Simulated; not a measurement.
# Rb2Cu2Br4, a composed functional: a self-consistent calculation at fixed positions

Program: an electronic-structure code (development build), plane waves with its own PAW datasets. The cell is a known structure type with other elements put in, then strained and with its atoms displaced. It was generated, and needn't be a real material.

## Input

Lengths are in Å, energies in eV and positions fractional. Keys for the starting density, mixing and convergence are left out.

```yaml
crystal:
  lattice:
    - [-0.002911, 4.307578, 0.014498]
    - [9.321745, -2.160118, 0.102177]
    - [-0.065422, -0.018845, -5.655733]
  atoms:
    - { symbol: Rb, position: [0.596599, 0.182435, 0.729719] }
    - { symbol: Rb, position: [0.413434, 0.828799, 0.254134] }
    - { symbol: Cu, position: [0.184943, 0.394005, 0.242179] }
    - { symbol: Cu, position: [0.834567, 0.584989, 0.73485] }
    - { symbol: Br, position: [0.8774, 0.866484, 0.738459] }
    - { symbol: Br, position: [0.065279, 0.135748, 0.240893] }
    - { symbol: Br, position: [0.247011, 0.447809, 0.754649] }
    - { symbol: Br, position: [0.764245, 0.561818, 0.232025] }
kpoints:
  mp_grid: { grid: [4, 2, 3], shift: [0.5, 0.5, 0.0] }
magnetization:
  spin_polarized: false
scf:
  occupations: { method: fermi_dirac }
  lower_state_search: "off"
hamiltonian:
  pseudopotentials: { kind: paw }
  xc: { exchange: r2scan, correlation: pbe }
basis:
  ecutwfc: 500
```

## Result

- Free energy: -30995.1790 eV per cell, -3874.3974 eV per atom (its zero depends on the PAW datasets)
- Energy extrapolated to zero smearing: -30995.1790 eV per cell
- Valence electrons: 84
- k-points at the start of the run: 12
- Spin: not polarised

Electrons near each atom are the smooth valence density's integral over a sphere (radii in Å: Rb 1.40, Cu 1.40, Br 1.40). The spheres may overlap, only waves up to 11 Å⁻¹ are summed, and the values aren't ionic charges.

| Atom | Electrons |
|---|---|
| Rb 1 | 7.46 |
| Rb 2 | 7.47 |
| Cu 3 | 18.22 |
| Cu 4 | 18.23 |
| Br 5 | 6.14 |
| Br 6 | 6.18 |
| Br 7 | 6.20 |
| Br 8 | 6.17 |

Long-wave Fourier components of the smooth valence density, as its integral over the cell times exp(-iG·r), in electrons:

| h k l | d, Å | Re | Im |
|---|---|---|---|
| 0 1 0 | 9.318 | -26.6 | -1.92 |
| 0 0 1 | 5.654 | -1.17 | -0.07 |
| 0 1 -1 | 4.885 | 11.5 | 0.61 |
| 0 1 1 | 4.785 | -12.2 | -2.75 |
| 0 2 0 | 4.659 | 10.7 | 1.74 |
| 1 -1 0 | 4.198 | 5.67 | 1.05 |
| 1 0 0 | 4.196 | 13.1 | 0.77 |
| 0 2 -1 | 3.638 | -23.8 | -2.04 |
| 0 2 1 | 3.555 | 24.5 | 5.39 |
| 1 -2 0 | 3.542 | -20.9 | 4.59 |
| 1 1 0 | 3.537 | -28.2 | 0.14 |
| 1 0 -1 | 3.389 | 29.5 | -3.11 |
| 1 -1 -1 | 3.373 | -29.1 | 5.68 |
| 1 -1 1 | 3.369 | 30.8 | -1.18 |

This state isn't known to be the ground state.
